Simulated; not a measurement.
# Rh8Au2B2, PBE: a self-consistent calculation at fixed positions

Program: an electronic-structure code (development build), plane waves with its own PAW datasets. The cell is a known structure type with other elements put in, at an estimated volume. It was generated, and needn't be a real material.

## Input

Lengths are in Å, energies in eV and positions fractional. Keys for the starting density, mixing and convergence are left out.

```yaml
crystal:
  lattice:
    - [5.04162, 0.0, 0.0]
    - [-2.52081, 4.366175, 0.0]
    - [0.0, 0.0, 7.030824]
  atoms:
    - { symbol: Rh, position: [0.3333, 0.6667, 0.0] }
    - { symbol: Rh, position: [0.6666, 0.3333, 0.0] }
    - { symbol: Au, position: [0.0, 0.0, 0.0] }
    - { symbol: Rh, position: [0.5, 0.0, 0.287] }
    - { symbol: Rh, position: [0.5, 0.5, 0.287] }
    - { symbol: Rh, position: [0.0, 0.5, 0.287] }
    - { symbol: Rh, position: [0.0, 0.5, 0.713] }
    - { symbol: Rh, position: [0.5, 0.5, 0.713] }
    - { symbol: Rh, position: [0.5, 0.0, 0.713] }
    - { symbol: B, position: [0.3333, 0.6667, 0.5] }
    - { symbol: B, position: [0.6666, 0.3333, 0.5] }
    - { symbol: Au, position: [0.0, 0.0, 0.5] }
kpoints:
  mp_grid: { grid: [4, 4, 3], shift: [0.0, 0.0, 0.5] }
magnetization:
  spin_polarized: false
scf:
  occupations: { method: fermi_dirac }
  lower_state_search: "off"
hamiltonian:
  pseudopotentials: { kind: paw }
  xc: pbe
basis:
  ecutwfc: 420
```

## Result

- Free energy: -77828.2074 eV per cell, -6485.6839 eV per atom (its zero depends on the PAW datasets)
- Energy extrapolated to zero smearing: -77827.9906 eV per cell
- Valence electrons: 180
- k-points at the start of the run: 14
- Spin: not polarised

Electrons near each atom are the smooth valence density's integral over a sphere (radii in Å: Rh 1.40, Au 1.40, B 1.15). The spheres may overlap, only waves up to 11 Å⁻¹ are summed, and the values aren't ionic charges.

| Atom | Electrons |
|---|---|
| Rh 1 | 16.67 |
| Rh 2 | 16.67 |
| Au 3 | 17.72 |
| Rh 4 | 16.92 |
| Rh 5 | 16.92 |
| Rh 6 | 16.92 |
| Rh 7 | 16.92 |
| Rh 8 | 16.92 |
| Rh 9 | 16.92 |
| B 10 | 3.46 |
| B 11 | 3.46 |
| Au 12 | 17.81 |

Long-wave Fourier components of the smooth valence density, as its integral over the cell times exp(-iG·r), in electrons:

| h k l | d, Å | Re | Im |
|---|---|---|---|
| 0 0 1 | 7.031 | 4.38 | 0.00 |
| 0 1 0 | 4.366 | -12.5 | 0.00 |
| 1 0 0 | 4.366 | -12.5 | 0.00 |
| 1 -1 0 | 4.366 | -12.5 | 0.00 |
| 0 1 1 | 3.709 | -4.88 | 0.00 |
| 0 1 -1 | 3.709 | -4.88 | 0.00 |
| 1 0 1 | 3.709 | -4.88 | 0.00 |
| 1 0 -1 | 3.709 | -4.88 | 0.00 |
| 1 -1 1 | 3.709 | -4.88 | 0.00 |
| 1 -1 -1 | 3.709 | -4.88 | 0.00 |
| 0 0 2 | 3.515 | -10.5 | 0.00 |
| 0 1 2 | 2.738 | 28.0 | 0.00 |
| 0 1 -2 | 2.738 | 28.0 | 0.00 |
| 1 0 2 | 2.738 | 28.0 | 0.00 |

This state isn't known to be the ground state.
